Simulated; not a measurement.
# GeS4TbLi2, PBE +U: a self-consistent calculation at fixed positions

Program: an electronic-structure code (development build), plane waves with its own PAW datasets. The cell is a known structure type with other elements put in, then strained and with its atoms displaced. It was generated, and needn't be a real material.

## Input

Lengths are in Å, energies in eV and positions fractional. Keys for the starting density, mixing and convergence are left out.

```yaml
crystal:
  lattice:
    - [-3.379533, 3.239927, 3.95967]
    - [3.275114, -3.254695, 3.884002]
    - [3.403215, 3.278377, -3.972134]
  atoms:
    - { symbol: Ge, position: [0.531322, 0.520452, 0.019258] }
    - { symbol: S, position: [0.137553, 0.505637, 0.983464] }
    - { symbol: S, position: [0.452896, 0.423502, 0.608284] }
    - { symbol: S, position: [0.540835, 0.121598, 0.014219] }
    - { symbol: S, position: [0.8885, 0.866811, 0.418134] }
    - { symbol: Tb, position: [0.998147, 0.990996, 0.010977], spin: 6.0 }
    - { symbol: Li, position: [0.683296, 0.209862, 0.457197] }
    - { symbol: Li, position: [0.236667, 0.77558, 0.501911] }
kpoints:
  mp_grid: { grid: [4, 4, 4], shift: [0.5, 0.0, 0.5] }
magnetization:
  spin_polarized: true
scf:
  occupations: { method: fermi_dirac }
hamiltonian:
  pseudopotentials: { kind: paw }
  xc: pbe
  hubbard:
    projectors: all-electron-ortho-atomic
    sites: [{ species: Tb, l: f, u_eff: 7.32 }]
basis:
  ecutwfc: 420
```

## Result

- Free energy: -18264.0854 eV per cell, -2283.0107 eV per atom (its zero depends on the PAW datasets)
- Energy extrapolated to zero smearing: -18264.0791 eV per cell
- Valence electrons: 63
- k-points at the start of the run: 32
- Spin: collinear
- Total spin moment of the cell: about 5.0 μB

Electrons near each atom are the smooth valence density's integral over a sphere (radii in Å: Ge 1.40, S 1.32, Tb 1.40, Li 1.40). The spheres may overlap, only waves up to 11 Å⁻¹ are summed, and the values aren't ionic charges. The spin moments are the program's own, from other spheres that don't overlap.

| Atom | Electrons | Spin moment, μB |
|---|---|---|
| Ge 1 | 13.27 | 0.00 |
| S 2 | 5.31 | -0.01 |
| S 3 | 5.44 | -0.01 |
| S 4 | 5.35 | -0.01 |
| S 5 | 5.42 | -0.01 |
| Tb 6 | 16.82 | 5.01 |
| Li 7 | 2.96 | 0.00 |
| Li 8 | 2.86 | 0.00 |

Eigenvalues of the Hubbard occupation matrices (spin up; spin down):

- Tb 6 4f: 1.00 1.00 1.00 1.00 1.00 1.00 1.00; 0.00 0.00 0.00 0.00 0.00 0.97 0.99

Long-wave Fourier components of the smooth valence density, as its integral over the cell times exp(-iG·r), in electrons:

| h k l | d, Å | Re | Im |
|---|---|---|---|
| 1 0 -1 | 5.151 | -0.20 | 2.09 |
| 0 1 -1 | 5.022 | -0.28 | 2.57 |
| 0 1 0 | 5.018 | 2.33 | 0.66 |
| 1 0 0 | 5.004 | 0.74 | 1.57 |
| 0 0 1 | 4.681 | 23.5 | -2.37 |
| 1 -1 0 | 4.647 | 23.8 | -2.71 |
| 1 1 -1 | 3.921 | 13.5 | -1.67 |
| 1 -1 -1 | 3.338 | 16.8 | 2.31 |
| 1 -1 1 | 3.259 | 15.9 | -0.05 |
| 1 1 -2 | 3.038 | 22.8 | 9.89 |
| 2 0 -1 | 3.021 | 23.7 | -8.56 |
| 1 1 0 | 2.975 | 23.0 | 7.62 |
| 0 2 -1 | 2.974 | 26.7 | -7.44 |
| 1 0 -2 | 2.809 | 3.59 | -3.83 |

This state isn't known to be the ground state. An open f shell has many self-consistent states, and a run often ends in a higher one.
